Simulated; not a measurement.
# CuF3K, RPBE with spin-orbit coupling: a self-consistent calculation at fixed positions

Program: an electronic-structure code (development build), plane waves with its own PAW datasets. The cell is a known structure type with other elements put in, at an estimated volume. It was generated, and needn't be a real material.

## Input

Lengths are in Å, energies in eV and positions fractional. Keys for the starting density, mixing and convergence are left out.

```yaml
crystal:
  lattice:
    - [4.167557, 0.0, 0.0]
    - [0.0, 4.167557, 0.0]
    - [0.0, 0.0, 4.167557]
  atoms:
    - { symbol: Cu, position: [0.5, 0.5, 0.5], spin: 1, spin_axis: [1.0, 0.0, 0.0] }
    - { symbol: F, position: [0.5, 0.5, 0.0] }
    - { symbol: F, position: [0.0, 0.5, 0.5] }
    - { symbol: F, position: [0.5, 0.0, 0.5] }
    - { symbol: K, position: [0.0, 0.0, 0.0] }
kpoints:
  mp_grid: { grid: [4, 4, 4], shift: [0.5, 0.5, 0.5] }
magnetization:
  noncollinear: true
  spin_orbit: true
scf:
  occupations: { method: fermi_dirac, width: 0.0141 }
hamiltonian:
  pseudopotentials: { kind: paw_fr }
  xc: rpbe
basis:
  ecutwfc: 420
```

## Result

- Free energy: -10606.2018 eV per cell, -2121.2404 eV per atom (its zero depends on the PAW datasets)
- Energy extrapolated to zero smearing: -10606.2018 eV per cell
- Valence electrons: 49
- k-points at the start of the run: 6
- Spin: spinor wavefunctions
- Total spin moment of the cell: about (1.0, 0.0, 0.0) μB

Electrons near each atom are the smooth valence density's integral over a sphere (radii in Å: Cu 1.40, F 0.96, K 1.40). The spheres may overlap, only waves up to 11 Å⁻¹ are summed, and the values aren't ionic charges. The spin moments are the program's own, under a smooth weight round each atom that overlaps its neighbours', so an atom can show some of a neighbour's spin and they needn't add up to the total.

| Atom | Electrons | Spin moment (x, y, z), μB |
|---|---|---|
| Cu 1 | 18.37 | 0.73, 0.00, 0.00 |
| F 2 | 6.70 | 0.12, 0.00, 0.00 |
| F 3 | 6.70 | 0.12, 0.00, 0.00 |
| F 4 | 6.70 | 0.12, 0.00, 0.00 |
| K 5 | 7.74 | 0.00, 0.00, 0.00 |

Long-wave Fourier components of the smooth valence density, as the integral over the cell of the density times exp(-iG·r), in electrons:

| h k l | d, Å | Re | Im |
|---|---|---|---|
| 0 0 1 | 4.168 | -15.9 | 0.00 |
| 0 1 0 | 4.168 | -15.9 | 0.00 |
| 1 0 0 | 4.168 | -15.9 | 0.00 |
| 0 1 1 | 2.947 | 13.8 | 0.00 |
| 0 1 -1 | 2.947 | 13.8 | 0.00 |
| 1 0 1 | 2.947 | 13.8 | 0.00 |
| 1 0 -1 | 2.947 | 13.8 | 0.00 |
| 1 1 0 | 2.947 | 13.8 | 0.00 |
| 1 -1 0 | 2.947 | 13.8 | 0.00 |
| 1 1 1 | 2.406 | 5.34 | 0.00 |
| 1 1 -1 | 2.406 | 5.34 | 0.00 |
| 1 -1 1 | 2.406 | 5.34 | 0.00 |
| 1 -1 -1 | 2.406 | 5.34 | 0.00 |
| 0 0 2 | 2.084 | 27.4 | 0.00 |

This state isn't known to be the ground state.
